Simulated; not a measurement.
# Si2Rh2La, RPBE: a self-consistent calculation at fixed positions

Program: an electronic-structure code (development build), plane waves with its own PAW datasets. The cell is a known structure type with other elements put in, at an estimated volume. It was generated, and needn't be a real material.

## Input

Lengths are in Å, energies in eV and positions fractional. Keys for the starting density, mixing and convergence are left out.

```yaml
crystal:
  lattice:
    - [0.0, 4.114692, 0.0]
    - [4.114692, 0.0, 0.0]
    - [2.057346, 2.057346, -5.149897]
  atoms:
    - { symbol: Si, position: [0.373, 0.373, 0.254] }
    - { symbol: Si, position: [0.627, 0.627, 0.746] }
    - { symbol: Rh, position: [0.75, 0.25, 0.5] }
    - { symbol: Rh, position: [0.25, 0.75, 0.5] }
    - { symbol: La, position: [0.0, 0.0, 0.0] }
kpoints:
  mp_grid: { grid: [5, 5, 4], shift: [0.5, 0.5, 0.5] }
magnetization:
  spin_polarized: false
scf:
  occupations: { method: fermi_dirac }
  lower_state_search: "off"
hamiltonian:
  pseudopotentials: { kind: paw }
  xc: rpbe
basis:
  ecutwfc: 420
```

## Result

- Free energy: -20363.5450 eV per cell, -4072.7090 eV per atom (its zero depends on the PAW datasets)
- Energy extrapolated to zero smearing: -20363.5012 eV per cell
- Valence electrons: 53
- k-points at the start of the run: 30
- Spin: not polarised

Electrons near each atom are the smooth valence density's integral over a sphere (radii in Å: Si 1.40, Rh 1.40, La 1.40). The spheres may overlap, only waves up to 11 Å⁻¹ are summed, and the values aren't ionic charges.

| Atom | Electrons |
|---|---|
| Si 1 | 3.77 |
| Si 2 | 3.77 |
| Rh 3 | 16.51 |
| Rh 4 | 16.51 |
| La 5 | 8.26 |

Long-wave Fourier components of the smooth valence density, as its integral over the cell times exp(-iG·r), in electrons:

| h k l | d, Å | Re | Im |
|---|---|---|---|
| 0 0 1 | 5.150 | -21.4 | 0.00 |
| 0 1 0 | 3.821 | 3.13 | 0.00 |
| 0 1 1 | 3.821 | 3.13 | 0.00 |
| 1 0 0 | 3.821 | 3.13 | 0.00 |
| 1 0 1 | 3.821 | 3.13 | 0.00 |
| 1 1 1 | 2.909 | -15.2 | 0.00 |
| 1 -1 0 | 2.909 | -15.2 | 0.00 |
| 0 1 2 | 2.636 | 4.11 | 0.00 |
| 0 1 -1 | 2.636 | 4.11 | 0.00 |
| 1 0 2 | 2.636 | 4.11 | 0.00 |
| 1 0 -1 | 2.636 | 4.11 | 0.00 |
| 0 0 2 | 2.575 | 20.1 | 0.00 |
| 1 1 0 | 2.533 | 20.9 | 0.00 |
| 1 1 2 | 2.533 | 20.9 | 0.00 |

This state isn't known to be the ground state.
